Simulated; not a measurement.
# Cl2O8As2Mn4, a composed functional: a self-consistent calculation at fixed positions

Program: an electronic-structure code (development build), plane waves with its own PAW datasets. The cell is a known structure type with other elements put in, at an estimated volume. It was generated, and needn't be a real material.

## Input

Lengths are in Å, energies in eV and positions fractional. Keys for the starting density, mixing and convergence are left out.

```yaml
crystal:
  lattice:
    - [6.976607, 0.0, 0.0]
    - [0.0, 6.685577, 0.0]
    - [-0.097754, 0.0, 5.000301]
  atoms:
    - { symbol: Cl, position: [0.2414, 0.25, 0.8378] }
    - { symbol: Cl, position: [0.7586, 0.75, 0.1622] }
    - { symbol: O, position: [0.4494, 0.75, 0.6683] }
    - { symbol: O, position: [0.5506, 0.25, 0.3317] }
    - { symbol: As, position: [0.2373, 0.75, 0.5088] }
    - { symbol: As, position: [0.7627, 0.25, 0.4912] }
    - { symbol: O, position: [0.0641, 0.75, 0.7567] }
    - { symbol: O, position: [0.9359, 0.25, 0.2433] }
    - { symbol: O, position: [0.1987, 0.5448, 0.3086] }
    - { symbol: O, position: [0.8013, 0.0448, 0.6914] }
    - { symbol: O, position: [0.8013, 0.4552, 0.6914] }
    - { symbol: O, position: [0.1987, 0.9552, 0.3086] }
    - { symbol: Mn, position: [0.0, 0.0, 0.0] }
    - { symbol: Mn, position: [0.0, 0.5, 0.0] }
    - { symbol: Mn, position: [0.2736, 0.25, 0.3535] }
    - { symbol: Mn, position: [0.7264, 0.75, 0.6465] }
kpoints:
  mp_grid: { grid: [3, 3, 4], shift: [0.0, 0.0, 0.0] }
magnetization:
  spin_polarized: false
scf:
  occupations: { method: fermi_dirac }
  lower_state_search: "off"
hamiltonian:
  pseudopotentials: { kind: paw }
  xc:
    exchange: { pbe: { weight: 1.0, kappa: 1.137, mu: 0.1633 } }
    correlation: { pbe: { weight: 1.0, beta: 0.0802 } }
total_charge: 1
basis:
  ecutwfc: 420
```

## Result

- Free energy: -31803.6944 eV per cell, -1987.7309 eV per atom (its zero depends on the PAW datasets)
- Energy extrapolated to zero smearing: -31803.2403 eV per cell
- Valence electrons: 151
- k-points at the start of the run: 14
- Spin: not polarised

Electrons near each atom are the smooth valence density's integral over a sphere (radii in Å: Cl 1.28, O 0.95, As 1.40, Mn 1.40). The spheres may overlap, only waves up to 11 Å⁻¹ are summed, and the values aren't ionic charges.

| Atom | Electrons |
|---|---|
| Cl 1 | 6.19 |
| Cl 2 | 6.19 |
| O 3 | 5.75 |
| O 4 | 5.75 |
| As 5 | 16.43 |
| As 6 | 16.43 |
| O 7 | 5.71 |
| O 8 | 5.71 |
| O 9 | 5.74 |
| O 10 | 5.74 |
| O 11 | 5.74 |
| O 12 | 5.74 |
| Mn 13 | 14.35 |
| Mn 14 | 14.35 |
| Mn 15 | 14.43 |
| Mn 16 | 14.43 |

Long-wave Fourier components of the smooth valence density, as its integral over the cell times exp(-iG·r), in electrons:

| h k l | d, Å | Re | Im |
|---|---|---|---|
| 1 0 0 | 6.975 | 33.0 | 0.00 |
| 0 0 1 | 5.000 | -21.5 | 0.00 |
| 1 1 0 | 4.827 | 2.10 | 0.00 |
| 1 -1 0 | 4.827 | -2.10 | 0.00 |
| 1 0 -1 | 4.102 | 48.0 | 0.00 |
| 1 0 1 | 4.027 | 6.42 | 0.00 |
| 0 1 1 | 4.004 | -25.9 | 0.00 |
| 0 1 -1 | 4.004 | 25.9 | 0.00 |
| 1 1 -1 | 3.496 | -19.0 | 0.00 |
| 1 -1 -1 | 3.496 | 19.0 | 0.00 |
| 2 0 0 | 3.488 | -29.0 | 0.00 |
| 1 1 1 | 3.450 | -11.4 | 0.00 |
| 1 -1 1 | 3.450 | 11.4 | 0.00 |
| 0 2 0 | 3.343 | -31.5 | 0.00 |

This state isn't known to be the ground state.
